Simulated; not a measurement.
# Sr5Cl10, r2SCAN: a self-consistent calculation at fixed positions

Program: an electronic-structure code (development build), plane waves with its own PAW datasets. The cell is a slab in vacuum. It was generated, and needn't be a real material.

## Input

Lengths are in Å, energies in eV and positions fractional. Keys for the starting density, mixing and convergence are left out.

```yaml
crystal:
  lattice:
    - [5.256599, 0.0, 0.0]
    - [2.519514, -4.16059, 0.0]
    - [0.0, 0.0, 35.28025498]
  atoms:
    - { symbol: Sr, position: [0.167631, 0.169069, 0.25218255] }
    - { symbol: Sr, position: [0.493576, 0.452962, 0.38719129] }
    - { symbol: Sr, position: [0.84453, 0.845294, 0.49438224] }
    - { symbol: Sr, position: [0.045055, 0.238514, 0.60748376] }
    - { symbol: Sr, position: [0.449853, 0.580981, 0.72670194] }
    - { symbol: Cl, position: [0.530258, 0.434382, 0.29935903] }
    - { symbol: Cl, position: [0.879204, 0.777116, 0.40631029] }
    - { symbol: Cl, position: [0.11443, 0.206951, 0.53773637] }
    - { symbol: Cl, position: [0.391562, 0.561129, 0.64459048] }
    - { symbol: Cl, position: [0.694293, 0.923502, 0.75907204] }
    - { symbol: Cl, position: [0.857101, 0.802482, 0.24092796] }
    - { symbol: Cl, position: [0.157121, 0.164682, 0.35851007] }
    - { symbol: Cl, position: [0.406844, 0.48626, 0.46308984] }
    - { symbol: Cl, position: [0.724249, 0.867734, 0.58935984] }
    - { symbol: Cl, position: [0.039526, 0.226303, 0.69619943] }
kpoints:
  mp_grid: { grid: [4, 4, 1], shift: [0.5, 0.0, 0.0] }
magnetization:
  spin_polarized: false
scf:
  occupations: { method: fermi_dirac, width: 0.0386 }
  lower_state_search: "off"
hamiltonian:
  pseudopotentials: { kind: paw }
  xc: r2scan
efield:
  axis: 3
  dipole_correction: true
basis:
  ecutwfc: 500
```

## Result

- Free energy: -28649.5036 eV per cell, -1909.9669 eV per atom (its zero depends on the PAW datasets)
- Energy extrapolated to zero smearing: -28649.5003 eV per cell
- Valence electrons: 120
- k-points at the start of the run: 8
- Spin: not polarised

Electrons near each atom are the smooth valence density's integral over a sphere (radii in Å: Sr 1.40, Cl 1.28). The spheres may overlap, only waves up to 11 Å⁻¹ are summed, and the values aren't ionic charges.

| Atom | Electrons |
|---|---|
| Sr 1 | 7.92 |
| Sr 2 | 7.99 |
| Sr 3 | 7.92 |
| Sr 4 | 8.06 |
| Sr 5 | 7.96 |
| Cl 6 | 6.20 |
| Cl 7 | 6.29 |
| Cl 8 | 6.31 |
| Cl 9 | 6.25 |
| Cl 10 | 6.24 |
| Cl 11 | 6.27 |
| Cl 12 | 6.25 |
| Cl 13 | 6.31 |
| Cl 14 | 6.28 |
| Cl 15 | 6.27 |

Long-wave Fourier components of the smooth valence density, as its integral over the cell times exp(-iG·r), in electrons:

| h k l | d, Å | Re | Im |
|---|---|---|---|
| 0 0 1 | 35.280 | -64.4 | -0.76 |
| 0 0 2 | 17.640 | -15.6 | -1.78 |
| 0 0 3 | 11.760 | 17.2 | 0.61 |
| 0 0 4 | 8.820 | 11.7 | 4.42 |
| 0 0 5 | 7.056 | 2.37 | -2.26 |
| 0 0 6 | 5.880 | -21.9 | -5.50 |
| 0 0 7 | 5.040 | -0.93 | 3.76 |
| 1 0 0 | 4.496 | 3.25 | -0.72 |
| 1 0 1 | 4.460 | -6.71 | -1.85 |
| 1 0 -1 | 4.460 | -1.57 | 3.61 |
| 0 0 8 | 4.410 | 27.2 | 6.82 |
| 1 1 0 | 4.391 | 0.48 | 1.60 |
| 1 1 1 | 4.358 | 4.96 | -1.23 |
| 1 1 -1 | 4.358 | -7.28 | -5.07 |

This state isn't known to be the ground state.
